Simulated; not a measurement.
# ZrSrO3, a composed functional: a self-consistent calculation at fixed positions

Program: an electronic-structure code (development build), plane waves with its own PAW datasets. The cell is a known structure type with other elements put in, at an estimated volume, with no exact symmetry. It was generated, and needn't be a real material.

## Input

Lengths are in Å, energies in eV and positions fractional. Keys for the starting density, mixing and convergence are left out.

```yaml
crystal:
  lattice:
    - [4.1384984, 0.00941062, -0.02510642]
    - [0.00941062, 4.18888873, -0.01283963]
    - [-0.02510642, -0.01283963, 4.18042916]
  atoms:
    - { symbol: Zr, position: [0.990043, 0.98798, 0.990792] }
    - { symbol: Sr, position: [0.498928, 0.508698, 0.50192] }
    - { symbol: O, position: [0.493287, 0.993931, 0.997189] }
    - { symbol: O, position: [0.99679, 0.502008, 0.00568] }
    - { symbol: O, position: [0.994622, 0.002315, 0.492669] }
kpoints:
  mp_grid: { grid: [4, 4, 4], shift: [0.0, 0.5, 0.5] }
magnetization:
  spin_polarized: false
scf:
  occupations: { method: fermi_dirac }
  lower_state_search: "off"
hamiltonian:
  pseudopotentials: { kind: paw }
  xc:
    exchange: { pbe: { weight: 1.0, kappa: 0.611, mu: 0.1105 } }
    correlation: pbe
basis:
  ecutwfc: 420
```

## Result

- Free energy: -9269.6332 eV per cell, -1853.9266 eV per atom (its zero depends on the PAW datasets)
- Energy extrapolated to zero smearing: -9269.6332 eV per cell
- Valence electrons: 40
- k-points at the start of the run: 32
- Spin: not polarised

Electrons near each atom are the smooth valence density's integral over a sphere (radii in Å: Zr 1.40, Sr 1.40, O 0.95). The spheres may overlap, only waves up to 11 Å⁻¹ are summed, and the values aren't ionic charges.

| Atom | Electrons |
|---|---|
| Zr 1 | 10.56 |
| Sr 2 | 7.95 |
| O 3 | 5.70 |
| O 4 | 5.69 |
| O 5 | 5.68 |

Long-wave Fourier components of the smooth valence density, as the integral over the cell of the density times exp(-iG·r), in electrons:

| h k l | d, Å | Re | Im |
|---|---|---|---|
| 0 1 0 | 4.189 | 6.87 | 1.15 |
| 0 0 1 | 4.180 | 6.87 | 0.19 |
| 1 0 0 | 4.138 | 6.84 | 0.51 |
| 0 1 -1 | 2.968 | 5.84 | 0.17 |
| 1 0 -1 | 2.959 | 5.80 | 0.31 |
| 1 1 0 | 2.950 | 5.74 | 0.28 |
| 0 1 1 | 2.950 | 5.73 | 0.80 |
| 1 -1 0 | 2.937 | 5.74 | 0.25 |
| 1 0 1 | 2.923 | 5.69 | -0.03 |
| 1 1 -1 | 2.425 | -10.4 | 0.19 |
| 1 -1 -1 | 2.408 | -10.3 | -0.78 |
| 1 -1 1 | 2.398 | -10.2 | -0.40 |
| 1 1 1 | 2.396 | -10.3 | 0.56 |
| 0 2 0 | 2.094 | 15.6 | 0.31 |

This state isn't known to be the ground state.
